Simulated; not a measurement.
# W3Al6S, PBE: a self-consistent calculation at fixed positions

Program: an electronic-structure code (development build), plane waves with its own PAW datasets. The cell is a crystal's, with a point defect. It was generated, and needn't be a real material.

## Input

Lengths are in Å, energies in eV and positions fractional. Keys for the starting density, mixing and convergence are left out.

```yaml
crystal:
  lattice:
    - [4.837792, -0.069478, -0.033897]
    - [-2.479066, 4.427956, -0.090761]
    - [-0.047217, -0.173245, 7.033442]
  atoms:
    - { symbol: W, position: [0.506562, 0.50838, 0.164335] }
    - { symbol: W, position: [0.998891, 0.506836, 0.837882] }
    - { symbol: W, position: [0.509549, 0.005457, 0.507031] }
    - { symbol: Al, position: [0.83764, 0.157523, 0.169722] }
    - { symbol: Al, position: [0.674227, 0.835177, 0.828992] }
    - { symbol: Al, position: [0.826895, 0.670737, 0.496724] }
    - { symbol: Al, position: [0.147369, 0.837695, 0.1667] }
    - { symbol: Al, position: [0.336483, 0.181391, 0.825982] }
    - { symbol: Al, position: [0.172508, 0.342809, 0.504996] }
    - { symbol: S, position: [0.977176, 0.009069, 0.346962] }
kpoints:
  mp_grid: { grid: [4, 4, 3], shift: [0.5, 0.5, 0.0] }
magnetization:
  spin_polarized: false
scf:
  occupations: { method: gaussian, width: 0.0446 }
  lower_state_search: "off"
hamiltonian:
  pseudopotentials: { kind: paw }
  xc: pbe
basis:
  ecutwfc: 420
```

## Result

- Free energy: -35270.6235 eV per cell, -3527.0623 eV per atom (its zero depends on the PAW datasets)
- Energy extrapolated to zero smearing: -35270.6195 eV per cell
- Valence electrons: 66
- k-points at the start of the run: 24
- Spin: not polarised

Electrons near each atom are the smooth valence density's integral over a sphere (radii in Å: W 1.40, Al 1.40, S 1.32). The spheres may overlap, only waves up to 11 Å⁻¹ are summed, and the values aren't ionic charges.

| Atom | Electrons |
|---|---|
| W 1 | 12.43 |
| W 2 | 12.31 |
| W 3 | 12.46 |
| Al 4 | 3.28 |
| Al 5 | 2.31 |
| Al 6 | 3.13 |
| Al 7 | 2.98 |
| Al 8 | 2.33 |
| Al 9 | 3.27 |
| S 10 | 6.88 |

Long-wave Fourier components of the smooth valence density, as its integral over the cell times exp(-iG·r), in electrons:

| h k l | d, Å | Re | Im |
|---|---|---|---|
| 0 0 1 | 7.027 | -2.59 | -3.59 |
| 0 1 0 | 4.388 | -4.77 | 0.40 |
| 1 -1 0 | 4.288 | -4.26 | 0.72 |
| 1 0 0 | 4.185 | -4.60 | 1.75 |
| 0 1 -1 | 3.807 | -18.7 | 3.46 |
| 1 -1 1 | 3.678 | 6.95 | -17.7 |
| 1 0 -1 | 3.655 | 5.52 | -10.8 |
| 1 -1 -1 | 3.642 | 5.01 | 15.8 |
| 0 1 1 | 3.642 | -18.1 | -1.61 |
| 1 0 1 | 3.540 | 6.81 | 9.52 |
| 0 0 2 | 3.513 | -0.66 | 2.33 |
| 0 1 -2 | 2.811 | 11.2 | -1.86 |
| 1 0 -2 | 2.740 | -6.74 | -13.6 |
| 1 -1 2 | 2.732 | -7.16 | -8.24 |

This state isn't known to be the ground state.
